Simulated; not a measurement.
# Be16O16, PBE +U: a self-consistent calculation at fixed positions

Program: an electronic-structure code (development build), plane waves with its own PAW datasets. The cell is a crystal's, with a point defect. It was generated, and needn't be a real material.

## Input

Lengths are in Å, energies in eV and positions fractional. Keys for the starting density, mixing and convergence are left out.

```yaml
crystal:
  lattice:
    - [5.36394193, 0.0, 0.0]
    - [-2.68197096, 4.64530998, 0.0]
    - [0.0, 0.0, 8.66276622]
  atoms:
    - { symbol: Be, position: [0.166666667, 0.833333333, 0.0] }
    - { symbol: Be, position: [0.166666667, 0.833333333, 0.5] }
    - { symbol: Be, position: [0.181369725, 0.340684863, 0.002668605] }
    - { symbol: Be, position: [0.166666667, 0.333333333, 0.5] }
    - { symbol: Be, position: [0.659315137, 0.818630275, 0.002668605] }
    - { symbol: Be, position: [0.666666667, 0.833333333, 0.5] }
    - { symbol: Be, position: [0.659315137, 0.340684863, 0.002668605] }
    - { symbol: Be, position: [0.666666667, 0.333333333, 0.5] }
    - { symbol: Be, position: [0.333333333, 0.666666667, 0.25] }
    - { symbol: Be, position: [0.333333333, 0.666666667, 0.75] }
    - { symbol: Be, position: [0.333333333, 0.166666667, 0.25] }
    - { symbol: Be, position: [0.333333333, 0.166666667, 0.75] }
    - { symbol: Be, position: [0.833333333, 0.666666667, 0.25] }
    - { symbol: Be, position: [0.833333333, 0.666666667, 0.75] }
    - { symbol: Be, position: [0.833333333, 0.166666667, 0.25] }
    - { symbol: Be, position: [0.833333333, 0.166666667, 0.741676275] }
    - { symbol: O, position: [0.166666667, 0.833333333, 0.1895] }
    - { symbol: O, position: [0.166666667, 0.833333333, 0.6895] }
    - { symbol: O, position: [0.166666667, 0.333333333, 0.1895] }
    - { symbol: O, position: [0.166666667, 0.333333333, 0.6895] }
    - { symbol: O, position: [0.666666667, 0.833333333, 0.1895] }
    - { symbol: O, position: [0.666666667, 0.833333333, 0.6895] }
    - { symbol: O, position: [0.666666667, 0.333333333, 0.1895] }
    - { symbol: O, position: [0.666666667, 0.333333333, 0.6895] }
    - { symbol: O, position: [0.333333333, 0.666666667, 0.4395] }
    - { symbol: O, position: [0.333333333, 0.666666667, 0.9395] }
    - { symbol: O, position: [0.333333333, 0.166666667, 0.4395] }
    - { symbol: O, position: [0.333333333, 0.166666667, 0.9395] }
    - { symbol: O, position: [0.833333333, 0.666666667, 0.4395] }
    - { symbol: O, position: [0.833333333, 0.666666667, 0.9395] }
    - { symbol: O, position: [0.833333333, 0.166666667, 0.4395] }
    - { symbol: O, position: [0.833333333, 0.166666667, 0.9395], spin: 1.0 }
kpoints:
  mp_grid: { grid: [4, 4, 2], shift: [0.0, 0.0, 0.0] }
magnetization:
  spin_polarized: true
scf:
  occupations: { method: fermi_dirac }
hamiltonian:
  pseudopotentials: { kind: paw }
  xc: pbe
  hubbard:
    projectors: all-electron-ortho-atomic
    sites: [{ species: O, l: p, u_eff: 6.25 }]
basis:
  ecutwfc: 420
total_charge: 1
```

## Result

- Free energy: -10595.9777 eV per cell, -331.1243 eV per atom (its zero depends on the PAW datasets)
- Energy extrapolated to zero smearing: -10595.9602 eV per cell
- Valence electrons: 127
- k-points at the start of the run: 8
- Spin: collinear
- Total spin moment of the cell: about 0.9 μB

Electrons near each atom are the smooth valence density's integral over a sphere (radii in Å: Be 1.31, O 0.95). The spheres may overlap, only waves up to 11 Å⁻¹ are summed, and the values aren't ionic charges. The spin moments are the program's own, from other spheres that don't overlap.

| Atom | Electrons | Spin moment, μB |
|---|---|---|
| Be 1 | 4.54 | 0.00 |
| Be 2 | 4.54 | 0.00 |
| Be 3 | 4.55 | 0.00 |
| Be 4 | 4.54 | 0.00 |
| Be 5 | 4.55 | 0.00 |
| Be 6 | 4.54 | 0.00 |
| Be 7 | 4.55 | 0.00 |
| Be 8 | 4.54 | 0.00 |
| Be 9 | 4.54 | 0.00 |
| Be 10 | 4.54 | 0.00 |
| Be 11 | 4.54 | 0.00 |
| Be 12 | 4.54 | 0.00 |
| Be 13 | 4.54 | 0.00 |
| Be 14 | 4.54 | 0.00 |
| Be 15 | 4.53 | 0.00 |
| Be 16 | 4.44 | 0.01 |
| O 17 | 6.01 | 0.00 |
| O 18 | 6.01 | 0.00 |
| O 19 | 6.00 | 0.03 |
| O 20 | 6.00 | 0.03 |
| O 21 | 6.00 | 0.03 |
| O 22 | 6.00 | 0.03 |
| O 23 | 6.00 | 0.03 |
| O 24 | 6.00 | 0.03 |
| O 25 | 6.00 | 0.01 |
| O 26 | 6.02 | 0.00 |
| O 27 | 6.00 | 0.01 |
| O 28 | 6.02 | 0.00 |
| O 29 | 6.00 | 0.01 |
| O 30 | 6.02 | 0.00 |
| O 31 | 6.00 | 0.01 |
| O 32 | 5.70 | 0.52 |

Long-wave Fourier components of the smooth valence density, as its integral over the cell times exp(-iG·r), in electrons:

| h k l | d, Å | Re | Im |
|---|---|---|---|
| 0 0 1 | 8.663 | -0.26 | -0.16 |
| 1 0 0 | 4.645 | -0.26 | -0.36 |
| 1 -1 0 | 4.645 | 0.26 | -0.36 |
| 0 1 0 | 4.645 | -0.26 | 0.36 |
| 0 0 2 | 4.331 | -0.09 | -0.29 |
| 1 0 1 | 4.094 | -0.19 | -0.36 |
| 1 0 -1 | 4.094 | -0.38 | -0.28 |
| 1 -1 1 | 4.094 | 0.38 | -0.28 |
| 1 -1 -1 | 4.094 | 0.19 | -0.36 |
| 0 1 1 | 4.094 | -0.38 | 0.28 |
| 0 1 -1 | 4.094 | -0.19 | 0.36 |
| 1 0 2 | 3.168 | -0.01 | -0.27 |
| 1 0 -2 | 3.168 | -0.35 | -0.03 |
| 1 -1 2 | 3.168 | 0.35 | -0.03 |

This state isn't known to be the ground state.
